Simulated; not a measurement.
# BaPdSb3, a composed functional: a self-consistent calculation at fixed positions

Program: an electronic-structure code (development build), plane waves with its own PAW datasets. The cell is a known structure type with other elements put in, at an estimated volume. It was generated, and needn't be a real material.

## Input

Lengths are in Å, energies in eV and positions fractional. Keys for the starting density, mixing and convergence are left out.

```yaml
crystal:
  lattice:
    - [0.0, 4.948901, 0.0]
    - [4.948901, 0.0, 0.0]
    - [2.474451, 2.474451, -5.80127]
  atoms:
    - { symbol: Ba, position: [0.0, 0.0, 0.0] }
    - { symbol: Pd, position: [0.642, 0.642, 0.716] }
    - { symbol: Sb, position: [0.745, 0.245, 0.51] }
    - { symbol: Sb, position: [0.245, 0.745, 0.51] }
    - { symbol: Sb, position: [0.409, 0.409, 0.182] }
kpoints:
  mp_grid: { grid: [2, 2, 2], shift: [0, 0, 0] }
magnetization:
  spin_polarized: false
scf:
  occupations: { method: fermi_dirac }
hamiltonian:
  pseudopotentials: { kind: paw }
  xc:
    exchange: pbe
    correlation: pbe
    exx: [{ coeff: 0.284, omega: 1.079 }, { coeff: 0.071 }]
basis:
  ecutwfc: 420
```

## Result

The hybrid ran on the mesh above. Its free energy and density were then corrected to a 4×4×3 mesh, by adding the change that a PBE run showed between the two meshes.

- Free energy: -32398.3878 eV per cell, -6479.6776 eV per atom (its zero depends on the PAW datasets)
- Valence electrons: 73
- k-points at the start of the run: 4
- Spin: not polarised

Electrons near each atom are the smooth valence density's integral over a sphere (radii in Å: Ba 1.40, Pd 1.40, Sb 1.40). The spheres may overlap, only waves up to 11 Å⁻¹ are summed, and the values aren't ionic charges.

| Atom | Electrons |
|---|---|
| Ba 1 | 7.34 |
| Pd 2 | 17.37 |
| Sb 3 | 13.03 |
| Sb 4 | 13.03 |
| Sb 5 | 13.10 |

Long-wave Fourier components of the smooth valence density, as its integral over the cell times exp(-iG·r), in electrons:

| h k l | d, Å | Re | Im |
|---|---|---|---|
| 0 0 1 | 5.801 | -16.3 | 5.59 |
| 0 1 0 | 4.552 | -13.2 | 5.26 |
| 0 1 1 | 4.552 | -13.2 | -5.26 |
| 1 0 0 | 4.552 | -13.2 | 5.26 |
| 1 0 1 | 4.552 | -13.2 | -5.26 |
| 1 1 1 | 3.499 | 7.41 | 0.00 |
| 1 -1 0 | 3.499 | 7.41 | 0.00 |
| 0 1 2 | 3.047 | 15.3 | 3.59 |
| 0 1 -1 | 3.047 | 15.3 | -3.59 |
| 1 0 2 | 3.047 | 15.3 | 3.59 |
| 1 0 -1 | 3.047 | 15.3 | -3.59 |
| 1 1 0 | 2.997 | 22.2 | -2.27 |
| 1 1 2 | 2.997 | 22.2 | 2.27 |
| 1 -1 1 | 2.997 | 22.2 | 2.27 |

This state isn't known to be the ground state.
